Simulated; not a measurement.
# Co6Yb2B4, PBE: a self-consistent calculation at fixed positions

Program: an electronic-structure code (development build), plane waves with its own PAW datasets. The cell is strained, with displaced atoms. It was generated, and needn't be a real material.

## Input

Lengths are in Å, energies in eV and positions fractional. Keys for the starting density, mixing and convergence are left out.

```yaml
crystal:
  lattice:
    - [4.993441, -0.107424, -0.042045]
    - [-2.589753, 4.300159, 0.031214]
    - [-0.050944, 0.014259, 6.428998]
  atoms:
    - { symbol: Co, position: [0.534605, 0.017289, 0.225622] }
    - { symbol: Co, position: [0.531926, 0.023972, 0.736916] }
    - { symbol: Co, position: [0.501568, 0.528891, 0.241767] }
    - { symbol: Co, position: [0.513287, 0.542804, 0.728457] }
    - { symbol: Co, position: [0.978596, 0.506358, 0.253129] }
    - { symbol: Co, position: [0.983838, 0.51938, 0.752324] }
    - { symbol: Yb, position: [0.987963, 0.005527, 0.977666] }
    - { symbol: Yb, position: [0.970128, 0.968148, 0.490557] }
    - { symbol: B, position: [0.334751, 0.68995, 0.999303] }
    - { symbol: B, position: [0.316474, 0.661951, 0.486108] }
    - { symbol: B, position: [0.632557, 0.311977, 0.012406] }
    - { symbol: B, position: [0.642488, 0.317229, 0.506423] }
kpoints:
  mp_grid: { grid: [4, 4, 3], shift: [0.0, 0.0, 0.0] }
magnetization:
  spin_polarized: false
scf:
  occupations: { method: fermi_dirac }
  lower_state_search: "off"
hamiltonian:
  pseudopotentials: { kind: paw }
  xc: pbe
basis:
  ecutwfc: 420
```

## Result

- Free energy: -58973.6966 eV per cell, -4914.4747 eV per atom (its zero depends on the PAW datasets)
- Energy extrapolated to zero smearing: -58973.4121 eV per cell
- Valence electrons: 162
- k-points at the start of the run: 26
- Spin: not polarised

Electrons near each atom are the smooth valence density's integral over a sphere (radii in Å: Co 1.39, Yb 1.40, B 1.15). The spheres may overlap, only waves up to 11 Å⁻¹ are summed, and the values aren't ionic charges.

| Atom | Electrons |
|---|---|
| Co 1 | 17.47 |
| Co 2 | 17.34 |
| Co 3 | 17.20 |
| Co 4 | 17.18 |
| Co 5 | 17.26 |
| Co 6 | 17.18 |
| Yb 7 | 22.19 |
| Yb 8 | 22.26 |
| B 9 | 2.86 |
| B 10 | 2.86 |
| B 11 | 2.98 |
| B 12 | 2.93 |

Long-wave Fourier components of the smooth valence density, as its integral over the cell times exp(-iG·r), in electrons:

| h k l | d, Å | Re | Im |
|---|---|---|---|
| 0 0 1 | 6.428 | -0.46 | 1.45 |
| 1 -1 0 | 4.385 | 5.83 | 3.29 |
| 0 1 0 | 4.243 | 6.65 | 8.15 |
| 1 0 0 | 4.222 | 5.43 | 15.4 |
| 1 -1 -1 | 3.650 | -3.39 | 0.71 |
| 1 -1 1 | 3.595 | -1.26 | 3.45 |
| 0 1 1 | 3.548 | 1.35 | -2.41 |
| 1 0 -1 | 3.548 | 0.41 | -3.55 |
| 0 1 -1 | 3.535 | 3.96 | -6.54 |
| 1 0 1 | 3.510 | -0.45 | -0.32 |
| 0 0 2 | 3.214 | -37.6 | -3.44 |
| 1 -1 -2 | 2.613 | 49.3 | -6.32 |
| 1 -1 2 | 2.572 | 50.0 | 6.20 |
| 1 0 -2 | 2.572 | 46.9 | -21.2 |

This state isn't known to be the ground state.
